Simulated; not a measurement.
# Cl10Pa2, PBE: a self-consistent calculation at fixed positions

Program: an electronic-structure code (development build), plane waves with its own PAW datasets. The cell is disordered. It was generated, and needn't be a real material.

## Input

Lengths are in Å, energies in eV and positions fractional. Keys for the starting density, mixing and convergence are left out.

```yaml
crystal:
  lattice:
    - [8.337723, 0.72766, -0.750929]
    - [-0.567988, 6.936363, 0.726414]
    - [0.845229, 0.757785, 7.025505]
  atoms:
    - { symbol: Cl, position: [0.444228, 0.046427, 0.921598] }
    - { symbol: Cl, position: [0.939366, 0.48158, 0.054403] }
    - { symbol: Cl, position: [0.17704, 0.782729, 0.06762] }
    - { symbol: Cl, position: [0.570501, 0.312646, 0.576345] }
    - { symbol: Cl, position: [0.269454, 0.408007, 0.934331] }
    - { symbol: Cl, position: [0.594491, 0.518664, 0.011553] }
    - { symbol: Cl, position: [0.932227, 0.127666, 0.797663] }
    - { symbol: Cl, position: [0.946529, 0.162457, 0.380234] }
    - { symbol: Cl, position: [0.225551, 0.269708, 0.574766] }
    - { symbol: Cl, position: [0.735168, 0.876945, 0.094781] }
    - { symbol: Pa, position: [0.9168, 0.636726, 0.536878] }
    - { symbol: Pa, position: [0.41986, 0.83115, 0.475185] }
kpoints:
  mp_grid: { grid: [2, 3, 3], shift: [0.0, 0.0, 0.0] }
magnetization:
  spin_polarized: false
scf:
  occupations: { method: fermi_dirac }
  lower_state_search: "off"
hamiltonian:
  pseudopotentials: { kind: paw }
  xc: pbe
basis:
  ecutwfc: 420
```

## Result

- Free energy: -38086.4542 eV per cell, -3173.8712 eV per atom (its zero depends on the PAW datasets)
- Energy extrapolated to zero smearing: -38085.8172 eV per cell
- Valence electrons: 96
- k-points at the start of the run: 10
- Spin: not polarised

Electrons near each atom are the smooth valence density's integral over a sphere (radii in Å: Cl 1.28, Pa 1.40). The spheres may overlap, only waves up to 11 Å⁻¹ are summed, and the values aren't ionic charges.

| Atom | Electrons |
|---|---|
| Cl 1 | 5.99 |
| Cl 2 | 5.97 |
| Cl 3 | 5.99 |
| Cl 4 | 6.03 |
| Cl 5 | 5.94 |
| Cl 6 | 5.96 |
| Cl 7 | 5.98 |
| Cl 8 | 6.02 |
| Cl 9 | 6.02 |
| Cl 10 | 5.98 |
| Pa 11 | 9.41 |
| Pa 12 | 9.44 |

Long-wave Fourier components of the smooth valence density, as its integral over the cell times exp(-iG·r), in electrons:

| h k l | d, Å | Re | Im |
|---|---|---|---|
| 1 0 0 | 8.396 | 3.08 | -0.54 |
| 0 0 1 | 6.970 | 0.71 | 4.86 |
| 0 1 0 | 6.858 | -3.09 | -0.29 |
| 1 0 1 | 5.473 | 2.34 | -2.45 |
| 0 1 1 | 5.461 | 8.64 | 0.89 |
| 1 -1 0 | 5.343 | -2.76 | 0.66 |
| 1 1 0 | 5.280 | -7.31 | -4.33 |
| 1 0 -1 | 5.259 | -5.63 | 3.16 |
| 1 1 1 | 4.625 | -2.98 | 3.86 |
| 1 -1 -1 | 4.532 | -1.60 | -2.14 |
| 0 1 -1 | 4.465 | -13.5 | 3.71 |
| 2 0 0 | 4.198 | 9.30 | 11.7 |
| 1 -1 1 | 3.998 | 3.99 | 5.55 |
| 1 1 -1 | 3.888 | 4.17 | 7.38 |

This state isn't known to be the ground state.
